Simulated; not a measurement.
# S6O2N4, r2SCAN: a self-consistent calculation at fixed positions

Program: an electronic-structure code (development build), plane waves with its own PAW datasets. The cell is strained, with displaced atoms. It was generated, and needn't be a real material.

## Input

Lengths are in Å, energies in eV and positions fractional. Keys for the starting density, mixing and convergence are left out.

```yaml
crystal:
  lattice:
    - [3.71121, 4.516247, -0.029053]
    - [3.685365, -4.494919, 0.090912]
    - [2.940996, 0.091042, -6.191941]
  atoms:
    - { symbol: S, position: [0.443819, 0.271967, 0.780669] }
    - { symbol: S, position: [0.258395, 0.420358, 0.294275] }
    - { symbol: O, position: [0.218821, 0.183498, 0.959993] }
    - { symbol: O, position: [0.146996, 0.205997, 0.495615] }
    - { symbol: S, position: [0.451973, 0.967504, 0.66662] }
    - { symbol: S, position: [0.9618, 0.445147, 0.179464] }
    - { symbol: "N", position: [0.596184, 0.85049, 0.791718] }
    - { symbol: "N", position: [0.841569, 0.59613, 0.28835] }
    - { symbol: S, position: [0.73315, 0.985808, 0.901204] }
    - { symbol: S, position: [0.989249, 0.756938, 0.416622] }
    - { symbol: "N", position: [0.674302, 0.236095, 0.864753] }
    - { symbol: "N", position: [0.231918, 0.68305, 0.365067] }
kpoints:
  mp_grid: { grid: [4, 4, 3], shift: [0.5, 0.5, 0.0] }
magnetization:
  spin_polarized: false
scf:
  occupations: { method: fermi_dirac }
  lower_state_search: "off"
hamiltonian:
  pseudopotentials: { kind: paw }
  xc: r2scan
basis:
  ecutwfc: 500
```

## Result

- Free energy: -8102.5349 eV per cell, -675.2112 eV per atom (its zero depends on the PAW datasets)
- Energy extrapolated to zero smearing: -8102.5348 eV per cell
- Valence electrons: 68
- k-points at the start of the run: 24
- Spin: not polarised

Electrons near each atom are the smooth valence density's integral over a sphere (radii in Å: S 1.32, O 0.95, N 1.02). The spheres may overlap, only waves up to 11 Å⁻¹ are summed, and the values aren't ionic charges.

| Atom | Electrons |
|---|---|
| S 1 | 7.46 |
| S 2 | 6.85 |
| O 3 | 6.00 |
| O 4 | 5.89 |
| S 5 | 6.26 |
| S 6 | 6.43 |
| N 7 | 5.61 |
| N 8 | 5.39 |
| S 9 | 6.93 |
| S 10 | 6.29 |
| N 11 | 5.38 |
| N 12 | 5.26 |

Long-wave Fourier components of the smooth valence density, as its integral over the cell times exp(-iG·r), in electrons:

| h k l | d, Å | Re | Im |
|---|---|---|---|
| 0 0 1 | 6.215 | -1.07 | 1.55 |
| 0 1 0 | 5.396 | 1.52 | -6.88 |
| 1 0 0 | 5.364 | 1.20 | -5.49 |
| 1 0 1 | 5.034 | -12.9 | -11.3 |
| 0 1 1 | 4.941 | 12.2 | 11.1 |
| 1 -1 0 | 4.504 | -1.46 | 0.34 |
| 1 -1 1 | 3.694 | -2.72 | 2.45 |
| 1 1 1 | 3.667 | -1.46 | 0.16 |
| 1 -1 -1 | 3.602 | 2.41 | 0.97 |
| 0 1 -1 | 3.546 | -3.71 | -23.7 |
| 1 0 -1 | 3.496 | 0.14 | 23.3 |
| 1 1 0 | 3.354 | -14.5 | 2.57 |
| 1 0 2 | 3.228 | 7.11 | -7.77 |
| 0 1 2 | 3.172 | 6.38 | -6.54 |

This state isn't known to be the ground state.
